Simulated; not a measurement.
# Ti2SiMn3Ho3, r2SCAN: a self-consistent calculation at fixed positions

Program: an electronic-structure code (development build), plane waves with its own PAW datasets. The cell is a known structure type with other elements put in, at an estimated volume. It was generated, and needn't be a real material.

## Input

Lengths are in Å, energies in eV and positions fractional. Keys for the starting density, mixing and convergence are left out.

```yaml
crystal:
  lattice:
    - [3.38710743, 5.86664102, 0.0]
    - [-3.38710743, 5.86664102, 0.0]
    - [0.0, 0.0, 4.13535329]
  atoms:
    - { symbol: Ti, position: [0.3333, 0.3334, 0.0] }
    - { symbol: Ti, position: [0.6667, 0.6666, 0.0] }
    - { symbol: Si, position: [0.0, 0.0, 0.5] }
    - { symbol: Mn, position: [0.237, 0.763, 0.0] }
    - { symbol: Mn, position: [0.763, 0.0, 0.0] }
    - { symbol: Mn, position: [0.0, 0.237, 0.0] }
    - { symbol: Ho, position: [0.567, 0.433, 0.5] }
    - { symbol: Ho, position: [0.433, 0.0, 0.5] }
    - { symbol: Ho, position: [0.0, 0.567, 0.5] }
kpoints:
  mp_grid: { grid: [3, 3, 4], shift: [0.0, 0.0, 0.5] }
magnetization:
  spin_polarized: true
scf:
  occupations: { method: cold, width: 0.0573 }
hamiltonian:
  pseudopotentials: { kind: paw }
  xc: r2scan
basis:
  ecutwfc: 500
```

## Result

- Free energy: -51355.2091 eV per cell, -5706.1343 eV per atom (its zero depends on the PAW datasets)
- Energy extrapolated to zero smearing: -51355.2079 eV per cell
- Valence electrons: 136
- k-points at the start of the run: 8
- Spin: collinear
- Total spin moment of the cell: about 18.5 μB

Electrons near each atom are the smooth valence density's integral over a sphere (radii in Å: Ti 1.40, Si 1.40, Mn 1.40, Ho 1.40). The spheres may overlap, only waves up to 11 Å⁻¹ are summed, and the values aren't ionic charges. The spin moments are the program's own, from other spheres that don't overlap.

| Atom | Electrons | Spin moment, μB |
|---|---|---|
| Ti 1 | 11.14 | -1.15 |
| Ti 2 | 11.14 | -1.15 |
| Si 3 | 3.50 | -0.18 |
| Mn 4 | 14.39 | 3.52 |
| Mn 5 | 14.39 | 3.52 |
| Mn 6 | 14.39 | 3.52 |
| Ho 7 | 19.01 | 3.74 |
| Ho 8 | 19.01 | 3.74 |
| Ho 9 | 19.01 | 3.74 |

Long-wave Fourier components of the smooth valence density, as its integral over the cell times exp(-iG·r), in electrons:

| h k l | d, Å | Re | Im |
|---|---|---|---|
| 0 1 0 | 5.867 | -6.91 | 0.00 |
| 1 0 0 | 5.867 | -6.90 | 0.00 |
| 1 1 0 | 5.867 | -6.90 | 0.00 |
| 0 0 1 | 4.135 | 4.06 | 0.00 |
| 1 -1 0 | 3.387 | -8.52 | -2.31 |
| 1 2 0 | 3.387 | -8.52 | -2.31 |
| 2 1 0 | 3.387 | -8.52 | 2.31 |
| 0 1 1 | 3.380 | 15.4 | 0.00 |
| 0 1 -1 | 3.380 | 15.4 | 0.00 |
| 1 0 1 | 3.380 | 15.4 | 0.00 |
| 1 0 -1 | 3.380 | 15.4 | 0.00 |
| 1 1 1 | 3.380 | 15.4 | 0.00 |
| 1 1 -1 | 3.380 | 15.4 | 0.00 |
| 0 2 0 | 2.933 | 14.7 | 0.00 |

This state isn't known to be the ground state. An open f shell has many self-consistent states, and a run often ends in a higher one.
